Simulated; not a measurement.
# SrBeGeGaPb6Pr2, a composed functional: a self-consistent calculation at fixed positions

Program: an electronic-structure code (development build), plane waves with its own PAW datasets. The cell is a stack of two films. It was generated, and needn't be a real material.

## Input

Lengths are in Å, energies in eV and positions fractional. Keys for the starting density, mixing and convergence are left out.

```yaml
crystal:
  lattice:
    - [4.612489, -0.063723, 0.052015]
    - [-0.068988, 5.119534, 0.020014]
    - [0.162441, 0.057734, 14.820048]
  atoms:
    - { symbol: Sr, position: [0.878312, 0.936664, 0.132594] }
    - { symbol: Be, position: [0.391002, 0.850695, 0.040253] }
    - { symbol: Ge, position: [0.389408, 0.392831, 0.197669] }
    - { symbol: Ga, position: [0.360465, 0.494561, 0.042769] }
    - { symbol: Pb, position: [0.431899, 0.344042, 0.354104] }
    - { symbol: Pb, position: [0.419441, 0.316172, 0.706768] }
    - { symbol: Pb, position: [0.927509, 0.824328, 0.346876] }
    - { symbol: Pb, position: [0.932624, 0.87713, 0.720646] }
    - { symbol: Pb, position: [0.939769, 0.328778, 0.536057] }
    - { symbol: Pb, position: [0.92087, 0.339968, 0.88817] }
    - { symbol: Pr, position: [0.440901, 0.861032, 0.538131] }
    - { symbol: Pr, position: [0.447867, 0.843051, 0.883009] }
kpoints:
  mp_grid: { grid: [4, 4, 2], shift: [0.0, 0.5, 0.5] }
magnetization:
  spin_polarized: false
scf:
  occupations: { method: gaussian, width: 0.0148 }
  lower_state_search: "off"
hamiltonian:
  pseudopotentials: { kind: paw }
  xc: { exchange: { b88: 0.32, rpw86: 0.68 }, correlation: pbesol }
basis:
  ecutwfc: 420
```

## Result

- Free energy: -97762.5197 eV per cell, -8146.8766 eV per atom (its zero depends on the PAW datasets)
- Energy extrapolated to zero smearing: -97762.5176 eV per cell
- Valence electrons: 149
- k-points at the start of the run: 16
- Spin: not polarised

Electrons near each atom are the smooth valence density's integral over a sphere (radii in Å: Sr 1.40, Be 1.31, Ge 1.40, Ga 1.40, Pb 1.40, Pr 1.40). The spheres may overlap, only waves up to 11 Å⁻¹ are summed, and the values aren't ionic charges.

| Atom | Electrons |
|---|---|
| Sr 1 | 8.06 |
| Be 2 | 2.45 |
| Ge 3 | 13.06 |
| Ga 4 | 12.29 |
| Pb 5 | 12.16 |
| Pb 6 | 12.05 |
| Pb 7 | 12.00 |
| Pb 8 | 12.08 |
| Pb 9 | 12.07 |
| Pb 10 | 12.04 |
| Pr 11 | 10.38 |
| Pr 12 | 10.52 |

Long-wave Fourier components of the smooth valence density, as its integral over the cell times exp(-iG·r), in electrons:

| h k l | d, Å | Re | Im |
|---|---|---|---|
| 0 0 1 | 14.817 | -2.82 | 3.70 |
| 0 0 2 | 7.408 | -4.82 | 2.06 |
| 0 1 0 | 5.118 | -10.9 | -9.61 |
| 0 0 3 | 4.939 | 0.84 | -0.53 |
| 0 1 1 | 4.850 | -10.0 | 13.3 |
| 0 1 -1 | 4.825 | -8.60 | -8.25 |
| 1 0 0 | 4.610 | -9.32 | -9.66 |
| 1 0 1 | 4.430 | -13.5 | 1.53 |
| 1 0 -1 | 4.375 | -0.38 | -14.6 |
| 0 1 2 | 4.227 | -8.95 | 5.21 |
| 0 1 -2 | 4.195 | -1.75 | 1.32 |
| 1 0 2 | 3.954 | -6.98 | 4.79 |
| 1 0 -2 | 3.876 | 7.91 | -7.02 |
| 0 0 4 | 3.704 | -7.07 | -3.04 |

This state isn't known to be the ground state.
